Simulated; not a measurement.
# HfF2Rh3Fe3, r2SCAN: a self-consistent calculation at fixed positions

Program: an electronic-structure code (development build), plane waves with its own PAW datasets. The cell is a stack of two films. It was generated, and needn't be a real material.

## Input

Lengths are in Å, energies in eV and positions fractional. Keys for the starting density, mixing and convergence are left out.

```yaml
crystal:
  lattice:
    - [3.441058, -0.002567, -0.038638]
    - [0.97017, 3.23738, 0.025641]
    - [-0.130471, 0.133574, 11.557639]
  atoms:
    - { symbol: Hf, position: [0.434421, 0.579409, 0.162368] }
    - { symbol: F, position: [0.786687, 0.896159, 0.250333] }
    - { symbol: F, position: [0.104918, 0.22237, 0.079254] }
    - { symbol: Rh, position: [0.612407, 0.258249, 0.388577], spin: 1.0 }
    - { symbol: Rh, position: [0.61747, 0.247786, 0.606936], spin: 1.0 }
    - { symbol: Rh, position: [0.614202, 0.233842, 0.815679], spin: 1.0 }
    - { symbol: Fe, position: [0.122174, 0.736828, 0.499445], spin: 4.0 }
    - { symbol: Fe, position: [0.126794, 0.756776, 0.714821], spin: 4.0 }
    - { symbol: Fe, position: [0.138657, 0.736916, 0.923155], spin: 4.0 }
kpoints:
  mp_grid: { grid: [6, 6, 2], shift: [0.0, 0.5, 0.5] }
magnetization:
  spin_polarized: true
scf:
  occupations: { method: fermi_dirac, width: 0.0145 }
hamiltonian:
  pseudopotentials: { kind: paw }
  xc: r2scan
basis:
  ecutwfc: 500
```

## Result

- Free energy: -50051.9834 eV per cell, -5561.3315 eV per atom (its zero depends on the PAW datasets)
- Energy extrapolated to zero smearing: -50051.9808 eV per cell
- Valence electrons: 139
- k-points at the start of the run: 36
- Spin: collinear
- Total spin moment of the cell: about 10.9 μB

Electrons near each atom are the smooth valence density's integral over a sphere (radii in Å: Hf 1.40, F 0.96, Rh 1.40, Fe 1.40). The spheres may overlap, only waves up to 11 Å⁻¹ are summed, and the values aren't ionic charges. The spin moments are the program's own, from other spheres that don't overlap.

| Atom | Electrons | Spin moment, μB |
|---|---|---|
| Hf 1 | 23.99 | -0.27 |
| F 2 | 6.82 | -0.03 |
| F 3 | 6.77 | -0.03 |
| Rh 4 | 16.45 | 0.48 |
| Rh 5 | 16.66 | 0.80 |
| Rh 6 | 16.59 | 0.79 |
| Fe 7 | 15.74 | 3.24 |
| Fe 8 | 15.99 | 3.11 |
| Fe 9 | 15.45 | 3.17 |

Long-wave Fourier components of the smooth valence density, as its integral over the cell times exp(-iG·r), in electrons:

| h k l | d, Å | Re | Im |
|---|---|---|---|
| 0 0 1 | 11.553 | -4.92 | 5.58 |
| 0 0 2 | 5.777 | -7.86 | -8.70 |
| 0 0 3 | 3.851 | -22.7 | -2.77 |
| 1 0 0 | 3.296 | -12.6 | -8.54 |
| 0 1 0 | 3.237 | -11.5 | 7.98 |
| 1 0 -1 | 3.193 | -1.87 | -28.1 |
| 1 0 1 | 3.146 | 4.41 | 1.60 |
| 0 1 1 | 3.136 | -5.38 | 18.8 |
| 0 1 -1 | 3.099 | -7.67 | -1.57 |
| 1 0 -2 | 2.898 | 25.3 | -17.9 |
| 0 0 4 | 2.888 | -12.6 | 16.3 |
| 0 1 2 | 2.852 | 6.52 | 12.0 |
| 1 0 2 | 2.829 | 5.23 | -4.13 |
| 0 1 -2 | 2.797 | -5.53 | -10.9 |

This state isn't known to be the ground state.
